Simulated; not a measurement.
# PdH4K2, r2SCAN: a self-consistent calculation at fixed positions

Program: an electronic-structure code (development build), plane waves with its own PAW datasets. The cell is a known structure type with other elements put in, at an estimated volume. It was generated, and needn't be a real material.

## Input

Lengths are in Å, energies in eV and positions fractional. Keys for the starting density, mixing and convergence are left out.

```yaml
crystal:
  lattice:
    - [0.0, 3.902374, 0.0]
    - [3.902374, 0.0, 0.0]
    - [1.951187, 1.951187, -6.368877]
  atoms:
    - { symbol: Pd, position: [0.0, 0.0, 0.0] }
    - { symbol: H, position: [0.151, 0.151, 0.698] }
    - { symbol: H, position: [0.849, 0.849, 0.302] }
    - { symbol: K, position: [0.352, 0.352, 0.296] }
    - { symbol: K, position: [0.648, 0.648, 0.704] }
    - { symbol: H, position: [0.0, 0.5, 0.0] }
    - { symbol: H, position: [0.5, 0.0, 0.0] }
kpoints:
  mp_grid: { grid: [5, 5, 3], shift: [0.0, 0.0, 0.5] }
magnetization:
  spin_polarized: false
scf:
  occupations: { method: methfessel_paxton, width: 0.1233 }
  lower_state_search: "off"
hamiltonian:
  pseudopotentials: { kind: paw }
  xc: r2scan
basis:
  ecutwfc: 500
```

## Result

- Free energy: -10135.9151 eV per cell, -1447.9879 eV per atom (its zero depends on the PAW datasets)
- Energy extrapolated to zero smearing: -10135.9141 eV per cell
- Valence electrons: 40
- k-points at the start of the run: 24
- Spin: not polarised

Electrons near each atom are the smooth valence density's integral over a sphere (radii in Å: Pd 1.40, H 0.66, K 1.40). The spheres may overlap, only waves up to 11 Å⁻¹ are summed, and the values aren't ionic charges.

| Atom | Electrons |
|---|---|
| Pd 1 | 17.27 |
| H 2 | 0.63 |
| H 3 | 0.63 |
| K 4 | 7.88 |
| K 5 | 7.88 |
| H 6 | 0.62 |
| H 7 | 0.62 |

Long-wave Fourier components of the smooth valence density, as its integral over the cell times exp(-iG·r), in electrons:

| h k l | d, Å | Re | Im |
|---|---|---|---|
| 0 0 1 | 6.369 | 13.3 | 0.00 |
| 0 1 0 | 3.731 | 7.29 | 0.00 |
| 0 1 1 | 3.731 | 7.29 | 0.00 |
| 1 0 0 | 3.731 | 7.29 | 0.00 |
| 1 0 1 | 3.731 | 7.29 | 0.00 |
| 0 0 2 | 3.184 | 3.35 | 0.00 |
| 0 1 2 | 2.873 | 18.9 | 0.00 |
| 0 1 -1 | 2.873 | 18.9 | 0.00 |
| 1 0 2 | 2.873 | 18.9 | 0.00 |
| 1 0 -1 | 2.873 | 18.9 | 0.00 |
| 1 1 1 | 2.759 | 20.2 | 0.00 |
| 1 -1 0 | 2.759 | 20.2 | 0.00 |
| 1 1 0 | 2.532 | 5.83 | 0.00 |
| 1 1 2 | 2.532 | 5.83 | 0.00 |

This state isn't known to be the ground state.
